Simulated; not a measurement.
# Bi2Ru2, PBE: a self-consistent calculation at fixed positions

Program: an electronic-structure code (development build), plane waves with its own PAW datasets. The cell is a known structure type with other elements put in, then strained and with its atoms displaced. It was generated, and needn't be a real material.

## Input

Lengths are in Å, energies in eV and positions fractional. Keys for the starting density, mixing and convergence are left out.

```yaml
crystal:
  lattice:
    - [3.872844, -0.013759, 0.021421]
    - [-1.948338, 3.399937, 0.00702]
    - [0.034518, 0.032991, 6.300517]
  atoms:
    - { symbol: Bi, position: [0.347322, 0.657902, 0.983317] }
    - { symbol: Bi, position: [0.655403, 0.315753, 0.507212] }
    - { symbol: Ru, position: [0.348115, 0.663494, 0.377316] }
    - { symbol: Ru, position: [0.668178, 0.328706, 0.889408] }
kpoints:
  mp_grid: { grid: [5, 5, 3], shift: [0.5, 0.5, 0.5] }
magnetization:
  spin_polarized: false
scf:
  occupations: { method: fermi_dirac }
  lower_state_search: "off"
hamiltonian:
  pseudopotentials: { kind: paw }
  xc: pbe
basis:
  ecutwfc: 420
```

## Result

- Free energy: -36542.7199 eV per cell, -9135.6800 eV per atom (its zero depends on the PAW datasets)
- Energy extrapolated to zero smearing: -36542.6717 eV per cell
- Valence electrons: 62
- k-points at the start of the run: 38
- Spin: not polarised

Electrons near each atom are the smooth valence density's integral over a sphere (radii in Å: Bi 1.40, Ru 1.40). The spheres may overlap, only waves up to 11 Å⁻¹ are summed, and the values aren't ionic charges.

| Atom | Electrons |
|---|---|
| Bi 1 | 13.65 |
| Bi 2 | 13.54 |
| Ru 3 | 15.78 |
| Ru 4 | 16.06 |

Long-wave Fourier components of the smooth valence density, as its integral over the cell times exp(-iG·r), in electrons:

| h k l | d, Å | Re | Im |
|---|---|---|---|
| 0 0 1 | 6.300 | 0.65 | 1.10 |
| 0 1 0 | 3.393 | -19.1 | -0.98 |
| 1 -1 0 | 3.374 | -18.0 | 1.46 |
| 1 0 0 | 3.353 | -21.4 | 0.70 |
| 0 0 2 | 3.150 | 18.5 | 21.2 |
| 0 1 1 | 3.000 | 9.90 | 1.11 |
| 1 -1 1 | 2.980 | 11.1 | 0.03 |
| 1 0 1 | 2.978 | -10.3 | -0.52 |
| 0 1 -1 | 2.974 | -11.9 | 1.21 |
| 1 -1 -1 | 2.969 | -10.9 | 2.24 |
| 1 0 -1 | 2.942 | 10.7 | -0.82 |
| 0 1 2 | 2.321 | -7.37 | -9.15 |
| 1 0 2 | 2.313 | -5.99 | -7.09 |
| 1 -1 2 | 2.308 | -7.89 | -7.39 |

This state isn't known to be the ground state.
